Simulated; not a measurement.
# BRu3N, PBE: a self-consistent calculation at fixed positions

Program: an electronic-structure code (development build), plane waves with its own PAW datasets. The cell is a known structure type with other elements put in, then strained and with its atoms displaced. It was generated, and needn't be a real material.

## Input

Lengths are in Å, energies in eV and positions fractional. Keys for the starting density, mixing and convergence are left out.

```yaml
crystal:
  lattice:
    - [3.659789, -0.090989, 0.071738]
    - [-0.090989, 3.699346, -0.02156]
    - [0.071738, -0.02156, 3.739461]
  atoms:
    - { symbol: B, position: [0.968627, 0.986216, 0.974374] }
    - { symbol: Ru, position: [0.024972, 0.541445, 0.494901] }
    - { symbol: Ru, position: [0.515651, 0.076474, 0.499266] }
    - { symbol: Ru, position: [0.48852, 0.449964, 0.025421] }
    - { symbol: "N", position: [0.506613, 0.52402, 0.505492] }
kpoints:
  mp_grid: { grid: [5, 5, 5], shift: [0.5, 0.0, 0.5] }
magnetization:
  spin_polarized: false
scf:
  occupations: { method: fermi_dirac }
  lower_state_search: "off"
hamiltonian:
  pseudopotentials: { kind: paw }
  xc: pbe
basis:
  ecutwfc: 420
```

## Result

- Free energy: -18168.2648 eV per cell, -3633.6530 eV per atom (its zero depends on the PAW datasets)
- Energy extrapolated to zero smearing: -18168.2133 eV per cell
- Valence electrons: 56
- k-points at the start of the run: 63
- Spin: not polarised

Electrons near each atom are the smooth valence density's integral over a sphere (radii in Å: B 1.15, Ru 1.40, N 1.02). The spheres may overlap, only waves up to 11 Å⁻¹ are summed, and the values aren't ionic charges.

| Atom | Electrons |
|---|---|
| B 1 | 2.48 |
| Ru 2 | 16.46 |
| Ru 3 | 16.76 |
| Ru 4 | 16.41 |
| N 5 | 6.24 |

Long-wave Fourier components of the smooth valence density, as its integral over the cell times exp(-iG·r), in electrons:

| h k l | d, Å | Re | Im |
|---|---|---|---|
| 0 0 1 | 3.737 | -13.5 | -1.85 |
| 0 1 0 | 3.696 | -13.6 | -5.19 |
| 1 0 0 | 3.654 | -13.3 | -1.00 |
| 1 -1 0 | 2.665 | -4.25 | -5.77 |
| 1 0 1 | 2.664 | -4.66 | 1.20 |
| 0 1 -1 | 2.641 | -3.03 | -2.78 |
| 0 1 1 | 2.615 | -3.81 | 0.42 |
| 1 0 -1 | 2.564 | -4.14 | -1.19 |
| 1 1 0 | 2.537 | -3.06 | 10.6 |
| 1 -1 1 | 2.207 | 17.3 | 0.81 |
| 1 -1 -1 | 2.134 | 17.0 | 1.98 |
| 1 1 1 | 2.119 | 15.5 | -3.73 |
| 1 1 -1 | 2.080 | 14.2 | -2.50 |
| 0 0 2 | 1.869 | 17.3 | -1.33 |

This state isn't known to be the ground state.
